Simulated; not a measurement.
# F6K4B2Li2O, a composed functional: a self-consistent calculation at fixed positions

Program: an electronic-structure code (development build), plane waves with its own PAW datasets. The cell is a crystal's, with a point defect. It was generated, and needn't be a real material.

## Input

Lengths are in Å, energies in eV and positions fractional. Keys for the starting density, mixing and convergence are left out.

```yaml
crystal:
  lattice:
    - [4.516062, 3.133784, -0.025993]
    - [4.490568, -3.097055, 0.004247]
    - [1.663158, 0.042403, -7.373706]
  atoms:
    - { symbol: F, position: [0.932921, 0.578068, 0.921971] }
    - { symbol: F, position: [0.409156, 0.091013, 0.076502] }
    - { symbol: K, position: [0.018087, 0.002239, 0.97813] }
    - { symbol: B, position: [0.46837, 0.205291, 0.23766] }
    - { symbol: B, position: [0.752884, 0.518108, 0.778219] }
    - { symbol: Li, position: [0.548013, 0.728702, 0.035084] }
    - { symbol: Li, position: [0.243387, 0.463864, 0.965248] }
    - { symbol: K, position: [0.520378, 0.152875, 0.668268] }
    - { symbol: K, position: [0.822614, 0.556964, 0.306742] }
    - { symbol: F, position: [0.515131, 0.643023, 0.79211] }
    - { symbol: F, position: [0.356281, 0.465092, 0.229652] }
    - { symbol: F, position: [0.698978, 0.066132, 0.32219] }
    - { symbol: F, position: [0.904393, 0.376847, 0.659353] }
    - { symbol: K, position: [0.193605, 0.836428, 0.495943] }
    - { symbol: O, position: [0.596522, 0.420393, 0.865349] }
kpoints:
  mp_grid: { grid: [4, 4, 3], shift: [0.0, 0.5, 0.5] }
magnetization:
  spin_polarized: false
scf:
  occupations: { method: fermi_dirac }
  lower_state_search: "off"
hamiltonian:
  pseudopotentials: { kind: paw }
  xc: { exchange: { pbe: 0.13, slater: 0.87 }, correlation: pbesol }
basis:
  ecutwfc: 420
```

## Result

- Free energy: -11917.4976 eV per cell, -794.4998 eV per atom (its zero depends on the PAW datasets)
- Energy extrapolated to zero smearing: -11917.4323 eV per cell
- Valence electrons: 96
- k-points at the start of the run: 24
- Spin: not polarised

Electrons near each atom are the smooth valence density's integral over a sphere (radii in Å: F 0.96, K 1.40, B 1.15, Li 1.40, O 0.95). The spheres may overlap, only waves up to 11 Å⁻¹ are summed, and the values aren't ionic charges.

| Atom | Electrons |
|---|---|
| F 1 | 6.72 |
| F 2 | 6.72 |
| K 3 | 7.96 |
| B 4 | 4.79 |
| B 5 | 8.00 |
| Li 6 | 3.36 |
| Li 7 | 4.32 |
| K 8 | 7.97 |
| K 9 | 7.91 |
| F 10 | 7.57 |
| F 11 | 6.84 |
| F 12 | 6.76 |
| F 13 | 6.90 |
| K 14 | 7.90 |
| O 15 | 6.74 |

Long-wave Fourier components of the smooth valence density, as its integral over the cell times exp(-iG·r), in electrons:

| h k l | d, Å | Re | Im |
|---|---|---|---|
| 0 0 1 | 7.369 | 10.6 | 4.02 |
| 1 0 0 | 5.095 | -9.49 | 7.22 |
| 0 1 0 | 5.067 | -9.59 | -3.95 |
| 1 0 1 | 4.488 | -7.20 | -1.07 |
| 0 1 1 | 4.432 | -4.60 | -7.74 |
| 1 1 0 | 4.391 | 0.87 | -0.51 |
| 1 1 1 | 4.205 | 10.6 | 4.75 |
| 0 1 -1 | 3.959 | -4.01 | 7.98 |
| 1 0 -1 | 3.946 | 2.88 | -2.78 |
| 0 0 2 | 3.685 | -5.90 | 6.74 |
| 1 1 -1 | 3.450 | -17.0 | -6.09 |
| 1 0 2 | 3.201 | 4.12 | -7.84 |
| 1 1 2 | 3.194 | 3.09 | 4.83 |
| 0 1 2 | 3.167 | 5.04 | -1.69 |

This state isn't known to be the ground state.
